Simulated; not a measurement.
# I2Cd4As6, a composed functional: a self-consistent calculation at fixed positions

Program: an electronic-structure code (development build), plane waves with its own PAW datasets. The cell is a slab in vacuum. It was generated, and needn't be a real material.

## Input

Lengths are in Å, energies in eV and positions fractional. Keys for the starting density, mixing and convergence are left out.

```yaml
crystal:
  lattice:
    - [7.908785, 0.0, 0.0]
    - [0.773275, -6.304874, 0.0]
    - [0.0, 0.0, 15.478486]
  atoms:
    - { symbol: I, position: [0.063411, 0.728869, 0.356749] }
    - { symbol: I, position: [0.486991, 0.623671, 0.054951] }
    - { symbol: Cd, position: [0.044331, 0.790106, 0.165999] }
    - { symbol: Cd, position: [0.510448, 0.133521, 0.080607] }
    - { symbol: Cd, position: [0.00723, 0.225199, 0.357467] }
    - { symbol: Cd, position: [0.469586, 0.574298, 0.241689] }
    - { symbol: As, position: [0.698337, 0.034336, 0.172248] }
    - { symbol: As, position: [0.196421, 0.146174, 0.129474] }
    - { symbol: As, position: [0.966431, 0.415916, 0.122284] }
    - { symbol: As, position: [0.546068, 0.9157, 0.286868] }
    - { symbol: As, position: [0.285938, 0.243969, 0.274978] }
    - { symbol: As, position: [0.787482, 0.383359, 0.250985] }
kpoints:
  mp_grid: { grid: [3, 3, 1], shift: [0.5, 0.5, 0.0] }
magnetization:
  spin_polarized: false
scf:
  occupations: { method: fermi_dirac }
  lower_state_search: "off"
hamiltonian:
  pseudopotentials: { kind: paw }
  xc: { exchange: { b88: 0.6, rpbe: 0.4 }, correlation: pbesol }
basis:
  ecutwfc: 420
```

## Result

- Free energy: -77417.1910 eV per cell, -6451.4326 eV per atom (its zero depends on the PAW datasets)
- Energy extrapolated to zero smearing: -77417.1777 eV per cell
- Valence electrons: 204
- k-points at the start of the run: 5
- Spin: not polarised

Electrons near each atom are the smooth valence density's integral over a sphere (radii in Å: I 1.40, Cd 1.40, As 1.40). The spheres may overlap, only waves up to 11 Å⁻¹ are summed, and the values aren't ionic charges.

| Atom | Electrons |
|---|---|
| I 1 | 15.09 |
| I 2 | 15.10 |
| Cd 3 | 18.69 |
| Cd 4 | 19.06 |
| Cd 5 | 18.73 |
| Cd 6 | 18.85 |
| As 7 | 14.54 |
| As 8 | 14.18 |
| As 9 | 14.09 |
| As 10 | 14.10 |
| As 11 | 14.02 |
| As 12 | 14.05 |

Long-wave Fourier components of the smooth valence density, as its integral over the cell times exp(-iG·r), in electrons:

| h k l | d, Å | Re | Im |
|---|---|---|---|
| 0 0 1 | 15.479 | 43.0 | -158 |
| 1 0 0 | 7.850 | -1.02 | -8.63 |
| 0 0 2 | 7.739 | -61.4 | -39.3 |
| 1 0 1 | 7.001 | -33.1 | -2.85 |
| 1 0 -1 | 7.001 | -23.3 | 6.35 |
| 0 1 0 | 6.305 | 2.41 | -16.2 |
| 0 1 1 | 5.839 | -10.7 | -5.83 |
| 0 1 -1 | 5.839 | 14.6 | -1.68 |
| 1 0 2 | 5.511 | -0.06 | 17.5 |
| 1 0 -2 | 5.511 | -9.43 | -24.0 |
| 1 1 0 | 5.237 | -6.00 | -7.46 |
| 0 0 3 | 5.160 | -0.62 | -8.26 |
| 1 1 1 | 4.960 | -10.2 | 10.0 |
| 1 1 -1 | 4.960 | 0.68 | 0.75 |

This state isn't known to be the ground state.
